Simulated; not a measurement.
# NH3, B3LYP5: a self-consistent calculation at fixed positions

Program: an electronic-structure code (development build), plane waves with its own PAW datasets. The system is an isolated atom, molecule or cluster in a periodic box.

## Input

Lengths are in Å, energies in eV and positions fractional. Keys for the starting density, mixing and convergence are left out.

```yaml
crystal:
  lattice:
    - [11.618114, 0.0, 0.0]
    - [0.0, 11.06085, 0.0]
    - [0.0, 0.0, 11.235048]
  atoms:
    - { symbol: "N", position: [0.509466303, 0.535904324, 0.529647332] }
    - { symbol: H, position: [0.567977028, 0.453789001, 0.553246953] }
    - { symbol: H, position: [0.432022972, 0.48781947, 0.537540068] }
    - { symbol: H, position: [0.53259756, 0.546210999, 0.446753047] }
kpoints:
  mp_grid: { grid: [1, 1, 1], shift: [0, 0, 0] }
magnetization:
  spin_polarized: false
scf:
  occupations: { method: gaussian, width: 0.0107 }
hamiltonian:
  pseudopotentials: { kind: paw }
  xc: b3lyp5
basis:
  ecutwfc: 420
```

## Result

- Free energy: -433.2607 eV per cell, -108.3152 eV per atom (its zero depends on the PAW datasets)
- Valence electrons: 8
- k-points at the start of the run: 1
- Spin: not polarised

Electrons near each atom are the smooth valence density's integral over a sphere (radii in Å: N 1.02, H 0.66). The spheres may overlap, only waves up to 11 Å⁻¹ are summed, and the values aren't ionic charges.

| Atom | Electrons |
|---|---|
| N 1 | 5.30 |
| H 2 | 0.75 |
| H 3 | 0.91 |
| H 4 | 1.05 |

Long-wave Fourier components of the smooth valence density, as its integral over the cell times exp(-iG·r), in electrons:

| h k l | d, Å | Re | Im |
|---|---|---|---|
| 1 0 0 | 11.618 | -7.59 | 0.49 |
| 0 0 1 | 11.235 | -7.53 | 1.22 |
| 0 1 0 | 11.061 | -7.50 | 1.16 |
| 1 0 1 | 8.076 | 7.09 | -1.60 |
| 1 0 -1 | 8.076 | 7.21 | 0.69 |
| 1 1 0 | 8.011 | 7.07 | -1.59 |
| 1 -1 0 | 8.011 | 7.18 | 0.69 |
| 0 1 1 | 7.882 | 6.95 | -2.23 |
| 0 1 -1 | 7.882 | 7.18 | 0.04 |
| 1 1 1 | 6.523 | -6.50 | 2.58 |
| 1 1 -1 | 6.523 | -6.83 | 0.40 |
| 1 -1 1 | 6.523 | -6.83 | 0.39 |
| 1 -1 -1 | 6.523 | -6.70 | -1.71 |
| 2 0 0 | 5.809 | 6.52 | -0.89 |

This state isn't known to be the ground state.
